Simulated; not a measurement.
# Hg2La2Cs2Se6, a composed functional: a self-consistent calculation at fixed positions

Program: an electronic-structure code (development build), plane waves with its own PAW datasets. The cell is strained, with displaced atoms. It was generated, and needn't be a real material.

## Input

Lengths are in Å, energies in eV and positions fractional. Keys for the starting density, mixing and convergence are left out.

```yaml
crystal:
  lattice:
    - [4.32687, -0.003214, -0.082063]
    - [2.16918, -7.708723, -0.137601]
    - [0.212705, -0.140056, -10.719778]
  atoms:
    - { symbol: Hg, position: [0.462328, 0.07701, 0.748247] }
    - { symbol: Hg, position: [0.518005, 0.952776, 0.234913] }
    - { symbol: La, position: [0.043009, 0.985057, 0.986427] }
    - { symbol: La, position: [0.002655, 0.997501, 0.496319] }
    - { symbol: Cs, position: [0.824811, 0.4976, 0.770335] }
    - { symbol: Cs, position: [0.196325, 0.508792, 0.257586] }
    - { symbol: Se, position: [0.336481, 0.240662, 0.957789] }
    - { symbol: Se, position: [0.602662, 0.732025, 0.408915] }
    - { symbol: Se, position: [0.574089, 0.777952, 0.074743] }
    - { symbol: Se, position: [0.270078, 0.290658, 0.56622] }
    - { symbol: Se, position: [0.91995, 0.94119, 0.754573] }
    - { symbol: Se, position: [0.975103, 0.142977, 0.272334] }
kpoints:
  mp_grid: { grid: [4, 3, 2], shift: [0.0, 0.0, 0.0] }
magnetization:
  spin_polarized: false
scf:
  occupations: { method: fermi_dirac }
  lower_state_search: "off"
hamiltonian:
  pseudopotentials: { kind: paw }
  xc: { exchange: { slater: 0.41, pbe: 0.59 }, correlation: vwn5 }
basis:
  ecutwfc: 420
```

## Result

- Free energy: -83966.4504 eV per cell, -6997.2042 eV per atom (its zero depends on the PAW datasets)
- Energy extrapolated to zero smearing: -83966.4486 eV per cell
- Valence electrons: 176
- k-points at the start of the run: 14
- Spin: not polarised

Electrons near each atom are the smooth valence density's integral over a sphere (radii in Å: Hg 1.40, La 1.40, Cs 1.40, Se 1.40). The spheres may overlap, only waves up to 11 Å⁻¹ are summed, and the values aren't ionic charges.

| Atom | Electrons |
|---|---|
| Hg 1 | 19.31 |
| Hg 2 | 19.02 |
| La 3 | 8.48 |
| La 4 | 8.30 |
| Cs 5 | 6.73 |
| Cs 6 | 6.74 |
| Se 7 | 15.20 |
| Se 8 | 15.17 |
| Se 9 | 15.54 |
| Se 10 | 15.10 |
| Se 11 | 16.23 |
| Se 12 | 15.28 |

Long-wave Fourier components of the smooth valence density, as its integral over the cell times exp(-iG·r), in electrons:

| h k l | d, Å | Re | Im |
|---|---|---|---|
| 0 0 1 | 10.711 | 2.04 | -4.36 |
| 0 1 0 | 7.705 | 58.6 | -8.11 |
| 0 1 1 | 6.332 | 29.1 | 4.81 |
| 0 1 -1 | 6.181 | -13.2 | -0.05 |
| 0 0 2 | 5.356 | -22.0 | 3.11 |
| 0 1 2 | 4.451 | -27.7 | 0.71 |
| 0 1 -2 | 4.346 | -25.6 | 2.35 |
| 1 1 0 | 4.164 | -41.3 | -9.49 |
| 1 0 0 | 4.163 | -20.3 | -5.98 |
| 1 1 1 | 3.941 | -34.1 | -1.22 |
| 1 0 1 | 3.921 | -1.76 | 7.19 |
| 0 2 0 | 3.853 | -0.23 | -0.55 |
| 1 0 -1 | 3.841 | -16.5 | -8.98 |
| 1 1 -1 | 3.825 | 25.7 | 3.08 |

This state isn't known to be the ground state.
